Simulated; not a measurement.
# Ho2In2Ag4, revPBE: a self-consistent calculation at fixed positions

Program: an electronic-structure code (development build), plane waves with its own PAW datasets. The cell is strained, with displaced atoms. It was generated, and needn't be a real material.

## Input

Lengths are in Å, energies in eV and positions fractional. Keys for the starting density, mixing and convergence are left out.

```yaml
crystal:
  lattice:
    - [-3.289176, 6.543991, 3.652382]
    - [3.307294, 0.104352, 3.461796]
    - [3.477349, 3.398934, -0.065703]
  atoms:
    - { symbol: Ho, position: [0.02572, 0.986298, 0.015063] }
    - { symbol: Ho, position: [0.509184, 0.491535, 0.993272] }
    - { symbol: In, position: [0.2319, 0.751783, 0.529579] }
    - { symbol: In, position: [0.746279, 0.260585, 0.496284] }
    - { symbol: Ag, position: [0.154533, 0.430623, 0.269281] }
    - { symbol: Ag, position: [0.621085, 0.852368, 0.266886] }
    - { symbol: Ag, position: [0.371802, 0.139817, 0.706958] }
    - { symbol: Ag, position: [0.874642, 0.618631, 0.719296] }
kpoints:
  mp_grid: { grid: [3, 4, 5], shift: [0.0, 0.0, 0.5] }
magnetization:
  spin_polarized: true
  magnetic_field: 188.88
scf:
  occupations: { method: fermi_dirac, width: 0.0174 }
hamiltonian:
  pseudopotentials: { kind: paw }
  xc: revpbe
basis:
  ecutwfc: 420
```

## Result

- Free energy: -64248.5860 eV per cell, -8031.0733 eV per atom (its zero depends on the PAW datasets)
- Energy extrapolated to zero smearing: -64248.5783 eV per cell
- Valence electrons: 144
- k-points at the start of the run: 31
- Spin: collinear
- Total spin moment of the cell: about 7.4 μB

Electrons near each atom are the smooth valence density's integral over a sphere (radii in Å: Ho 1.40, In 1.40, Ag 1.40). The spheres may overlap, only waves up to 11 Å⁻¹ are summed, and the values aren't ionic charges. The spin moments are the program's own, from other spheres that don't overlap.

| Atom | Electrons | Spin moment, μB |
|---|---|---|
| Ho 1 | 19.02 | 3.58 |
| Ho 2 | 18.99 | 3.60 |
| In 3 | 11.65 | 0.00 |
| In 4 | 11.54 | 0.01 |
| Ag 5 | 18.31 | 0.01 |
| Ag 6 | 18.18 | 0.01 |
| Ag 7 | 18.23 | 0.01 |
| Ag 8 | 18.20 | 0.01 |

Long-wave Fourier components of the smooth valence density, as its integral over the cell times exp(-iG·r), in electrons:

| h k l | d, Å | Re | Im |
|---|---|---|---|
| 1 0 0 | 7.863 | -1.77 | -4.56 |
| 0 1 0 | 4.135 | -6.67 | 4.92 |
| 0 1 1 | 4.101 | 5.71 | 2.10 |
| 1 0 1 | 4.083 | -0.55 | 0.19 |
| 0 0 1 | 4.056 | 3.00 | 0.05 |
| 1 1 1 | 3.959 | 27.4 | -3.55 |
| 2 0 0 | 3.931 | 7.09 | -8.35 |
| 1 -1 0 | 3.793 | 12.9 | -7.68 |
| 1 1 0 | 3.539 | -6.81 | 4.57 |
| 1 -1 -1 | 3.381 | -8.56 | 0.23 |
| 2 0 1 | 3.306 | -7.60 | -5.61 |
| 1 0 -1 | 3.263 | 0.21 | -1.28 |
| 2 1 1 | 3.154 | 3.81 | -14.8 |
| 2 -1 0 | 2.977 | -3.90 | -4.17 |

This state isn't known to be the ground state. An open f shell has many self-consistent states, and a run often ends in a higher one.
